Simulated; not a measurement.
# Cd6Sb2Pb, PBE: a self-consistent calculation at fixed positions

Program: an electronic-structure code (development build), plane waves with its own PAW datasets. The cell is a crystal's, with a point defect. It was generated, and needn't be a real material.

## Input

Lengths are in Å, energies in eV and positions fractional. Keys for the starting density, mixing and convergence are left out.

```yaml
crystal:
  lattice:
    - [3.150601, 5.427081, -0.08828]
    - [-3.164111, 5.434881, -0.046203]
    - [-0.042701, -0.078795, 6.447599]
  atoms:
    - { symbol: Cd, position: [0.380763, 0.629963, 0.307761] }
    - { symbol: Cd, position: [0.989766, 0.378302, 0.277187] }
    - { symbol: Cd, position: [0.620513, 0.999659, 0.299941] }
    - { symbol: Sb, position: [0.019756, 0.605652, 0.704455] }
    - { symbol: Cd, position: [0.624034, 0.364147, 0.6871] }
    - { symbol: Cd, position: [0.369877, 0.026626, 0.676351] }
    - { symbol: Pb, position: [0.003349, 0.013139, 0.991178] }
    - { symbol: Sb, position: [0.329881, 0.340403, 0.480044] }
    - { symbol: Cd, position: [0.664894, 0.668035, 0.497016] }
kpoints:
  mp_grid: { grid: [4, 4, 3], shift: [0.0, 0.0, 0.0] }
magnetization:
  spin_polarized: false
scf:
  occupations: { method: fermi_dirac }
  lower_state_search: "off"
hamiltonian:
  pseudopotentials: { kind: paw }
  xc: pbe
basis:
  ecutwfc: 420
```

## Result

- Free energy: -74385.4514 eV per cell, -8265.0502 eV per atom (its zero depends on the PAW datasets)
- Energy extrapolated to zero smearing: -74385.3900 eV per cell
- Valence electrons: 164
- k-points at the start of the run: 26
- Spin: not polarised

Electrons near each atom are the smooth valence density's integral over a sphere (radii in Å: Cd 1.40, Sb 1.40, Pb 1.40). The spheres may overlap, only waves up to 11 Å⁻¹ are summed, and the values aren't ionic charges.

| Atom | Electrons |
|---|---|
| Cd 1 | 19.27 |
| Cd 2 | 19.08 |
| Cd 3 | 19.13 |
| Sb 4 | 13.48 |
| Cd 5 | 19.15 |
| Cd 6 | 19.19 |
| Pb 7 | 12.04 |
| Sb 8 | 14.51 |
| Cd 9 | 19.90 |

Long-wave Fourier components of the smooth valence density, as its integral over the cell times exp(-iG·r), in electrons:

| h k l | d, Å | Re | Im |
|---|---|---|---|
| 0 0 1 | 6.446 | -52.9 | -7.82 |
| 0 1 0 | 5.465 | -15.2 | -3.89 |
| 1 0 0 | 5.452 | -23.6 | 3.12 |
| 1 1 0 | 5.430 | -15.8 | -7.97 |
| 1 0 -1 | 4.213 | 32.9 | -0.69 |
| 1 1 -1 | 4.204 | 25.8 | -0.14 |
| 0 1 -1 | 4.170 | 17.9 | -7.70 |
| 0 1 1 | 4.167 | 30.1 | 0.01 |
| 1 0 1 | 4.114 | 36.0 | -4.85 |
| 1 1 1 | 4.103 | 23.2 | 7.83 |
| 0 0 2 | 3.223 | -30.1 | -0.20 |
| 1 -1 0 | 3.157 | -6.11 | 3.59 |
| 1 2 0 | 3.144 | -7.82 | 5.24 |
| 2 1 0 | 3.137 | -2.48 | -4.02 |

This state isn't known to be the ground state.
